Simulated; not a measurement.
# CuCd2P2O8, PBE: a self-consistent calculation at fixed positions

Program: an electronic-structure code (development build), plane waves with its own PAW datasets. The cell matches entry 2016837 of the Crystallography Open Database, at 0.970 times its volume per atom.

## Input

Lengths are in Å, energies in eV and positions fractional. Keys for the starting density, mixing and convergence are left out.

```yaml
crystal:
  lattice:
    - [4.749756, 0.0, 0.0]
    - [1.896121, 5.188125, 0.0]
    - [0.425906, 1.765404, 6.401212]
  atoms:
    - { symbol: Cu, position: [0.0, 0.0, 0.0] }
    - { symbol: Cd, position: [0.2932, 0.28014, 0.31066] }
    - { symbol: Cd, position: [0.7068, 0.71986, 0.68934] }
    - { symbol: P, position: [0.37203, 0.3199, 0.78682] }
    - { symbol: P, position: [0.62797, 0.6801, 0.21318] }
    - { symbol: O, position: [0.798, 0.3928, 0.3243] }
    - { symbol: O, position: [0.202, 0.6072, 0.6757] }
    - { symbol: O, position: [0.311, 0.6921, 0.1636] }
    - { symbol: O, position: [0.689, 0.3079, 0.8364] }
    - { symbol: O, position: [0.2297, 0.2256, 0.9932] }
    - { symbol: O, position: [0.7703, 0.7744, 0.0068] }
    - { symbol: O, position: [0.3801, 0.1346, 0.6523] }
    - { symbol: O, position: [0.6199, 0.8654, 0.3477] }
kpoints:
  mp_grid: { grid: [4, 4, 3], shift: [0.0, 0.0, 0.0] }
magnetization:
  spin_polarized: false
scf:
  occupations: { method: fermi_dirac }
  lower_state_search: "off"
hamiltonian:
  pseudopotentials: { kind: paw }
  xc: pbe
basis:
  ecutwfc: 420
```

## Result

- Free energy: -29186.6572 eV per cell, -2245.1275 eV per atom (its zero depends on the PAW datasets)
- Energy extrapolated to zero smearing: -29186.5915 eV per cell
- Valence electrons: 117
- k-points at the start of the run: 26
- Spin: not polarised

Electrons near each atom are the smooth valence density's integral over a sphere (radii in Å: Cu 1.40, Cd 1.40, P 1.39, O 0.95). The spheres may overlap, only waves up to 11 Å⁻¹ are summed, and the values aren't ionic charges.

| Atom | Electrons |
|---|---|
| Cu 1 | 19.12 |
| Cd 2 | 18.71 |
| Cd 3 | 18.71 |
| P 4 | 10.13 |
| P 5 | 10.13 |
| O 6 | 5.91 |
| O 7 | 5.91 |
| O 8 | 5.92 |
| O 9 | 5.92 |
| O 10 | 5.94 |
| O 11 | 5.94 |
| O 12 | 5.93 |
| O 13 | 5.93 |

Long-wave Fourier components of the smooth valence density, as the integral over the cell of the density times exp(-iG·r), in electrons:

| h k l | d, Å | Re | Im |
|---|---|---|---|
| 0 0 1 | 6.401 | 11.5 | 0.00 |
| 0 1 0 | 5.001 | 4.29 | 0.00 |
| 0 1 1 | 4.575 | 2.38 | 0.00 |
| 1 0 0 | 4.459 | -3.39 | 0.00 |
| 1 1 0 | 4.088 | -20.1 | 0.00 |
| 1 1 1 | 3.782 | 24.3 | 0.00 |
| 1 0 -1 | 3.715 | 37.3 | 0.00 |
| 1 0 1 | 3.605 | 2.98 | 0.00 |
| 0 1 -1 | 3.514 | 30.8 | 0.00 |
| 0 0 2 | 3.201 | -12.3 | 0.00 |
| 1 1 -1 | 3.184 | 23.6 | 0.00 |
| 0 1 2 | 3.095 | 51.0 | 0.00 |
| 1 -1 0 | 2.878 | 38.1 | 0.00 |
| 1 -1 -1 | 2.814 | 6.83 | 0.00 |

This state isn't known to be the ground state.
